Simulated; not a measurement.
# Ti2F6, r2SCAN: a self-consistent calculation at fixed positions

Program: an electronic-structure code (development build), plane waves with its own PAW datasets. The cell is a known structure type with other elements put in, at an estimated volume. It was generated, and needn't be a real material.

## Input

Lengths are in Å, energies in eV and positions fractional. Keys for the starting density, mixing and convergence are left out.

```yaml
crystal:
  lattice:
    - [5.082727, 0.0, 0.0]
    - [-2.541363, 4.401773, 0.0]
    - [-2.541363, 1.467258, 4.502332]
  atoms:
    - { symbol: Ti, position: [0.0, 0.0, 0.0] }
    - { symbol: Ti, position: [0.5, 0.5, 0.5] }
    - { symbol: F, position: [0.8584, 0.75, 0.75] }
    - { symbol: F, position: [0.25, 0.3584, 0.75] }
    - { symbol: F, position: [0.6416, 0.1416, 0.75] }
    - { symbol: F, position: [0.1416, 0.25, 0.25] }
    - { symbol: F, position: [0.75, 0.6416, 0.25] }
    - { symbol: F, position: [0.3584, 0.8584, 0.25] }
kpoints:
  mp_grid: { grid: [4, 4, 4], shift: [0.0, 0.0, 0.0] }
magnetization:
  spin_polarized: false
scf:
  occupations: { method: fermi_dirac }
  lower_state_search: "off"
hamiltonian:
  pseudopotentials: { kind: paw }
  xc: r2scan
basis:
  ecutwfc: 500
```

## Result

- Free energy: -9878.3750 eV per cell, -1234.7969 eV per atom (its zero depends on the PAW datasets)
- Energy extrapolated to zero smearing: -9878.2438 eV per cell
- Valence electrons: 66
- k-points at the start of the run: 13
- Spin: not polarised

Electrons near each atom are the smooth valence density's integral over a sphere (radii in Å: Ti 1.40, F 0.96). The spheres may overlap, only waves up to 11 Å⁻¹ are summed, and the values aren't ionic charges.

| Atom | Electrons |
|---|---|
| Ti 1 | 11.87 |
| Ti 2 | 11.87 |
| F 3 | 6.80 |
| F 4 | 6.80 |
| F 5 | 6.80 |
| F 6 | 6.80 |
| F 7 | 6.80 |
| F 8 | 6.80 |

Long-wave Fourier components of the smooth valence density, as its integral over the cell times exp(-iG·r), in electrons:

| h k l | d, Å | Re | Im |
|---|---|---|---|
| 1 0 -1 | 3.688 | 23.0 | 0.00 |
| 0 1 1 | 3.688 | 23.0 | 0.00 |
| 1 -1 0 | 3.688 | 23.0 | 0.00 |
| 1 0 1 | 2.679 | 7.43 | 0.00 |
| 0 1 -1 | 2.679 | 7.43 | 0.00 |
| 1 -1 -2 | 2.679 | 7.43 | 0.00 |
| 1 1 0 | 2.541 | -0.76 | 0.00 |
| 2 -1 -1 | 2.541 | -0.76 | 0.00 |
| 1 -2 -1 | 2.541 | -0.76 | 0.00 |
| 0 0 2 | 2.251 | -15.9 | 0.00 |
| 2 -1 -2 | 2.213 | -19.9 | 0.00 |
| 2 -1 0 | 2.213 | 19.9 | 0.00 |
| 1 1 1 | 2.213 | -19.9 | 0.00 |
| 1 1 -1 | 2.213 | 19.9 | 0.00 |

This state isn't known to be the ground state.
